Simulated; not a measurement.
# Bi4O4F4H8Ca4, PBE: a self-consistent calculation at fixed positions

Program: an electronic-structure code (development build), plane waves with its own PAW datasets. The cell is a stack of two films. It was generated, and needn't be a real material.

## Input

Lengths are in Å, energies in eV and positions fractional. Keys for the starting density, mixing and convergence are left out.

```yaml
crystal:
  lattice:
    - [6.182063, -0.067751, -0.063355]
    - [-0.040872, 3.737028, 0.022917]
    - [-0.15624, 0.093686, 15.296719]
  atoms:
    - { symbol: Bi, position: [0.121569, 0.407129, 0.06349] }
    - { symbol: Bi, position: [0.157882, 0.376868, 0.315995] }
    - { symbol: Bi, position: [0.719931, 0.913264, 0.206184] }
    - { symbol: Bi, position: [0.722797, 0.928167, 0.455211] }
    - { symbol: O, position: [0.893197, 0.380316, 0.189208] }
    - { symbol: O, position: [0.948408, 0.378615, 0.459759] }
    - { symbol: O, position: [0.923347, 0.925262, 0.065486] }
    - { symbol: O, position: [0.8865, 0.913306, 0.31141] }
    - { symbol: F, position: [0.583549, 0.423258, 0.056206] }
    - { symbol: F, position: [0.556825, 0.351989, 0.332073] }
    - { symbol: F, position: [0.258736, 0.911892, 0.198367] }
    - { symbol: F, position: [0.286558, 0.842355, 0.450235] }
    - { symbol: H, position: [0.235134, 0.177289, 0.933605] }
    - { symbol: H, position: [0.027462, 0.63635, 0.71351] }
    - { symbol: H, position: [0.760546, 0.107086, 0.780097] }
    - { symbol: H, position: [0.4997, 0.53903, 0.563184] }
    - { symbol: Ca, position: [0.136741, 0.130031, 0.791603] }
    - { symbol: Ca, position: [0.141216, 0.57392, 0.591966] }
    - { symbol: Ca, position: [0.612607, 0.195399, 0.916824] }
    - { symbol: Ca, position: [0.608132, 0.663054, 0.704732] }
    - { symbol: H, position: [0.836087, 0.105423, 0.613239] }
    - { symbol: H, position: [0.420225, 0.6131, 0.822247] }
    - { symbol: H, position: [0.34984, 0.084031, 0.669688] }
    - { symbol: H, position: [0.92379, 0.614723, 0.901227] }
kpoints:
  mp_grid: { grid: [3, 5, 2], shift: [0.0, 0.0, 0.0] }
magnetization:
  spin_polarized: false
scf:
  occupations: { method: fermi_dirac }
  lower_state_search: "off"
hamiltonian:
  pseudopotentials: { kind: paw }
  xc: pbe
total_charge: -1
basis:
  ecutwfc: 420
```

## Result

- Free energy: -62478.5271 eV per cell, -2603.2720 eV per atom (its zero depends on the PAW datasets)
- Energy extrapolated to zero smearing: -62478.4415 eV per cell
- Valence electrons: 161
- k-points at the start of the run: 16
- Spin: not polarised

Electrons near each atom are the smooth valence density's integral over a sphere (radii in Å: Bi 1.40, O 0.95, F 0.96, H 0.66, Ca 1.40). The spheres may overlap, only waves up to 11 Å⁻¹ are summed, and the values aren't ionic charges.

| Atom | Electrons |
|---|---|
| Bi 1 | 12.65 |
| Bi 2 | 12.47 |
| Bi 3 | 13.12 |
| Bi 4 | 12.60 |
| O 5 | 5.72 |
| O 6 | 5.60 |
| O 7 | 5.60 |
| O 8 | 5.78 |
| F 9 | 6.66 |
| F 10 | 6.67 |
| F 11 | 6.65 |
| F 12 | 6.65 |
| H 13 | 0.65 |
| H 14 | 0.69 |
| H 15 | 0.66 |
| H 16 | 0.63 |
| Ca 17 | 8.46 |
| Ca 18 | 8.49 |
| Ca 19 | 8.40 |
| Ca 20 | 8.48 |
| H 21 | 0.60 |
| H 22 | 0.65 |
| H 23 | 0.65 |
| H 24 | 0.59 |

Long-wave Fourier components of the smooth valence density, as its integral over the cell times exp(-iG·r), in electrons:

| h k l | d, Å | Re | Im |
|---|---|---|---|
| 0 0 1 | 15.293 | -4.06 | -34.5 |
| 0 0 2 | 7.647 | -5.46 | -0.73 |
| 1 0 0 | 6.180 | 14.5 | 7.45 |
| 1 0 -1 | 5.771 | -7.30 | 11.6 |
| 1 0 1 | 5.690 | 6.76 | -9.86 |
| 0 0 3 | 5.098 | -0.86 | -13.1 |
| 1 0 -2 | 4.855 | 2.46 | 8.62 |
| 1 0 2 | 4.760 | -0.90 | -6.51 |
| 1 0 -3 | 3.972 | -3.61 | -2.18 |
| 1 0 3 | 3.894 | -5.13 | -11.2 |
| 0 0 4 | 3.823 | 9.09 | -1.02 |
| 0 1 0 | 3.736 | 0.03 | -6.80 |
| 0 1 1 | 3.639 | -4.64 | -20.2 |
| 0 1 -1 | 3.619 | 0.76 | -11.7 |

This state isn't known to be the ground state.
